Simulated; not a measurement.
# S4Ag, r2SCAN: a self-consistent calculation at fixed positions

Program: an electronic-structure code (development build), plane waves with its own PAW datasets. The system is an isolated atom, molecule or cluster in a periodic box.

## Input

Lengths are in Å, energies in eV and positions fractional. Keys for the starting density, mixing and convergence are left out.

```yaml
crystal:
  lattice:
    - [13.628427, 0.0, 0.0]
    - [0.0, 13.543197, 0.0]
    - [0.0, 0.0, 14.245135]
  atoms:
    - { symbol: S, position: [0.490926671, 0.623529713, 0.357919495] }
    - { symbol: Ag, position: [0.522119248, 0.517821695, 0.494985877] }
    - { symbol: S, position: [0.374115922, 0.582322256, 0.595985952] }
    - { symbol: S, position: [0.625884078, 0.485366393, 0.642080505] }
    - { symbol: S, position: [0.590771721, 0.376470287, 0.397273642] }
kpoints:
  mp_grid: { grid: [1, 1, 1], shift: [0.0, 0.0, 0.0] }
magnetization:
  spin_polarized: true
scf:
  occupations: { method: fermi_dirac }
hamiltonian:
  pseudopotentials: { kind: paw }
  xc: r2scan
basis:
  ecutwfc: 500
```

## Result

- Free energy: -11218.5148 eV per cell, -2243.7030 eV per atom (its zero depends on the PAW datasets)
- Energy extrapolated to zero smearing: -11218.3952 eV per cell
- Valence electrons: 43
- k-points at the start of the run: 1
- Spin: collinear
- Total spin moment of the cell: about 6.7 μB

Electrons near each atom are the smooth valence density's integral over a sphere (radii in Å: S 1.32, Ag 1.40). The spheres may overlap, only waves up to 11 Å⁻¹ are summed, and the values aren't ionic charges. The spin moments are the program's own, from other spheres that don't overlap.

| Atom | Electrons | Spin moment, μB |
|---|---|---|
| S 1 | 4.86 | 1.02 |
| Ag 2 | 17.95 | 0.34 |
| S 3 | 4.81 | 1.16 |
| S 4 | 4.83 | 1.11 |
| S 5 | 4.83 | 1.09 |

Long-wave Fourier components of the smooth valence density, as its integral over the cell times exp(-iG·r), in electrons:

| h k l | d, Å | Re | Im |
|---|---|---|---|
| 0 0 1 | 14.245 | -35.1 | -0.78 |
| 1 0 0 | 13.628 | -37.0 | 5.34 |
| 0 1 0 | 13.543 | -37.3 | 4.39 |
| 1 0 1 | 9.848 | 31.6 | -1.49 |
| 1 0 -1 | 9.848 | 30.0 | -6.36 |
| 0 1 1 | 9.815 | 30.6 | -4.30 |
| 0 1 -1 | 9.815 | 31.4 | -2.28 |
| 1 1 0 | 9.607 | 36.5 | -9.04 |
| 1 -1 0 | 9.607 | 27.9 | -0.72 |
| 1 1 1 | 7.965 | -30.9 | 5.95 |
| 1 1 -1 | 7.965 | -30.1 | 7.37 |
| 1 -1 1 | 7.965 | -23.9 | -0.14 |
| 1 -1 -1 | 7.965 | -24.4 | 1.14 |
| 0 0 2 | 7.123 | 18.4 | 1.25 |

This state isn't known to be the ground state.
